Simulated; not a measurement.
# Cs4Sb4Zn2, PBE: a self-consistent calculation at fixed positions

Program: an electronic-structure code (development build), plane waves with its own PAW datasets. The cell is a known structure type with other elements put in, then strained and with its atoms displaced. It was generated, and needn't be a real material.

## Input

Lengths are in Å, energies in eV and positions fractional. Keys for the starting density, mixing and convergence are left out.

```yaml
crystal:
  lattice:
    - [0.056366, 0.120083, 7.333698]
    - [7.533867, -3.743513, 3.662036]
    - [7.40388, 3.598839, -3.547573]
  atoms:
    - { symbol: Cs, position: [0.309016, 0.030542, 0.679816] }
    - { symbol: Cs, position: [0.74008, 0.917439, 0.362148] }
    - { symbol: Cs, position: [0.24607, 0.615978, 0.107448] }
    - { symbol: Cs, position: [0.828117, 0.369335, 0.951614] }
    - { symbol: Sb, position: [0.307946, 0.777021, 0.397542] }
    - { symbol: Sb, position: [0.766026, 0.151686, 0.616156] }
    - { symbol: Sb, position: [0.234974, 0.368156, 0.852204] }
    - { symbol: Sb, position: [0.836514, 0.583948, 0.237882] }
    - { symbol: Zn, position: [0.252919, 0.442002, 0.543963] }
    - { symbol: Zn, position: [0.753248, 0.471588, 0.539792] }
kpoints:
  mp_grid: { grid: [4, 3, 3], shift: [0.5, 0.0, 0.5] }
magnetization:
  spin_polarized: false
scf:
  occupations: { method: fermi_dirac, width: 0.0839 }
  lower_state_search: "off"
hamiltonian:
  pseudopotentials: { kind: paw }
  xc: pbe
basis:
  ecutwfc: 420
```

## Result

- Free energy: -55259.7802 eV per cell, -5525.9780 eV per atom (its zero depends on the PAW datasets)
- Energy extrapolated to zero smearing: -55259.6541 eV per cell
- Valence electrons: 120
- k-points at the start of the run: 18
- Spin: not polarised

Electrons near each atom are the smooth valence density's integral over a sphere (radii in Å: Cs 1.40, Sb 1.40, Zn 1.40). The spheres may overlap, only waves up to 11 Å⁻¹ are summed, and the values aren't ionic charges.

| Atom | Electrons |
|---|---|
| Cs 1 | 6.71 |
| Cs 2 | 6.72 |
| Cs 3 | 6.72 |
| Cs 4 | 6.71 |
| Sb 5 | 13.06 |
| Sb 6 | 13.05 |
| Sb 7 | 13.08 |
| Sb 8 | 13.11 |
| Zn 9 | 11.16 |
| Zn 10 | 11.16 |

Long-wave Fourier components of the smooth valence density, as its integral over the cell times exp(-iG·r), in electrons:

| h k l | d, Å | Re | Im |
|---|---|---|---|
| 0 1 1 | 7.467 | 31.2 | 0.97 |
| 0 1 0 | 6.726 | -28.8 | -5.08 |
| 1 1 0 | 6.622 | -2.02 | -0.35 |
| 0 0 1 | 6.620 | -28.2 | 2.73 |
| 1 0 -1 | 6.539 | -2.26 | -5.20 |
| 1 0 0 | 5.317 | 4.91 | -1.31 |
| 1 1 -1 | 5.143 | -6.09 | 1.20 |
| 1 -1 -1 | 4.337 | 20.9 | -7.72 |
| 1 1 1 | 4.326 | -19.8 | 3.17 |
| 1 2 0 | 4.286 | 25.7 | 7.39 |
| 1 0 -2 | 4.187 | -21.0 | -0.61 |
| 0 2 1 | 4.179 | -19.8 | 3.79 |
| 1 2 1 | 4.149 | -2.71 | 0.48 |
| 0 1 2 | 4.103 | -21.6 | -6.44 |

This state isn't known to be the ground state.
